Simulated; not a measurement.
# F6CdTi, r2SCAN +U: a self-consistent calculation at fixed positions

Program: an electronic-structure code (development build), plane waves with its own PAW datasets. The cell is a slab in vacuum. It was generated, and needn't be a real material.

## Input

Lengths are in Å, energies in eV and positions fractional. Keys for the starting density, mixing and convergence are left out.

```yaml
crystal:
  lattice:
    - [5.780275, 0.0, 0.0]
    - [-2.530395, 4.714373, 0.0]
    - [0.0, 0.0, 20.63396822]
  atoms:
    - { symbol: F, position: [0.091813, 0.213894, 0.50314919] }
    - { symbol: F, position: [0.154041, 0.837728, 0.43152362] }
    - { symbol: F, position: [0.992236, 0.713818, 0.58805791] }
    - { symbol: F, position: [0.604303, 0.194161, 0.55280073] }
    - { symbol: F, position: [0.766398, 0.272806, 0.41194209] }
    - { symbol: F, position: [0.699756, 0.74081, 0.47093991] }
    - { symbol: Cd, position: [0.949153, 0.023117, 0.41999649] }
    - { symbol: Ti, position: [0.348846, 0.73874, 0.52946678], spin: 1.0 }
kpoints:
  mp_grid: { grid: [4, 4, 1], shift: [0.0, 0.5, 0.0] }
magnetization:
  spin_polarized: true
scf:
  occupations: { method: fermi_dirac }
hamiltonian:
  pseudopotentials: { kind: paw }
  xc: r2scan
  hubbard: { sites: [{ species: Ti, l: d, u_eff: 2.04 }], projectors: atomic }
efield:
  axis: 3
  dipole_correction: true
  amplitude: 0.023
basis:
  ecutwfc: 500
```

## Result

- Free energy: -15625.1824 eV per cell, -1953.1478 eV per atom (its zero depends on the PAW datasets)
- Energy extrapolated to zero smearing: -15625.1144 eV per cell
- Valence electrons: 74
- k-points at the start of the run: 8
- Spin: collinear
- Total spin moment of the cell: about 0.0 μB

Electrons near each atom are the smooth valence density's integral over a sphere (radii in Å: F 0.96, Cd 1.40, Ti 1.40). The spheres may overlap, only waves up to 11 Å⁻¹ are summed, and the values aren't ionic charges. The spin moments are the program's own, from other spheres that don't overlap.

| Atom | Electrons | Spin moment, μB |
|---|---|---|
| F 1 | 6.70 | -0.11 |
| F 2 | 6.73 | -0.09 |
| F 3 | 6.52 | -0.31 |
| F 4 | 6.57 | -0.13 |
| F 5 | 6.60 | -0.25 |
| F 6 | 6.77 | -0.09 |
| Cd 7 | 19.42 | -0.12 |
| Ti 8 | 9.92 | 0.88 |

Eigenvalues of the Hubbard occupation matrices (spin up; spin down):

- Ti 8 3d: 0.11 0.14 0.16 0.37 0.93; 0.04 0.07 0.10 0.13 0.25

Long-wave Fourier components of the smooth valence density, as the integral over the cell of the density times exp(-iG·r), in electrons:

| h k l | d, Å | Re | Im |
|---|---|---|---|
| 0 0 1 | 20.634 | -67.5 | -9.07 |
| 0 0 2 | 10.317 | 50.1 | 15.3 |
| 0 0 3 | 6.878 | -26.8 | -16.7 |
| 0 0 4 | 5.159 | 3.88 | 13.1 |
| 1 0 0 | 5.093 | 19.9 | 5.99 |
| 1 0 1 | 4.945 | -12.0 | -12.8 |
| 1 0 -1 | 4.945 | -21.5 | 3.58 |
| 1 -1 0 | 4.759 | 2.85 | 3.03 |
| 0 1 0 | 4.714 | 20.0 | 5.81 |
| 1 -1 1 | 4.637 | 1.86 | -10.9 |
| 1 -1 -1 | 4.637 | -7.37 | 3.46 |
| 0 1 1 | 4.596 | -21.6 | -14.3 |
| 0 1 -1 | 4.596 | -14.0 | 3.01 |
| 1 0 2 | 4.567 | 0.33 | 15.5 |

This state isn't known to be the ground state.
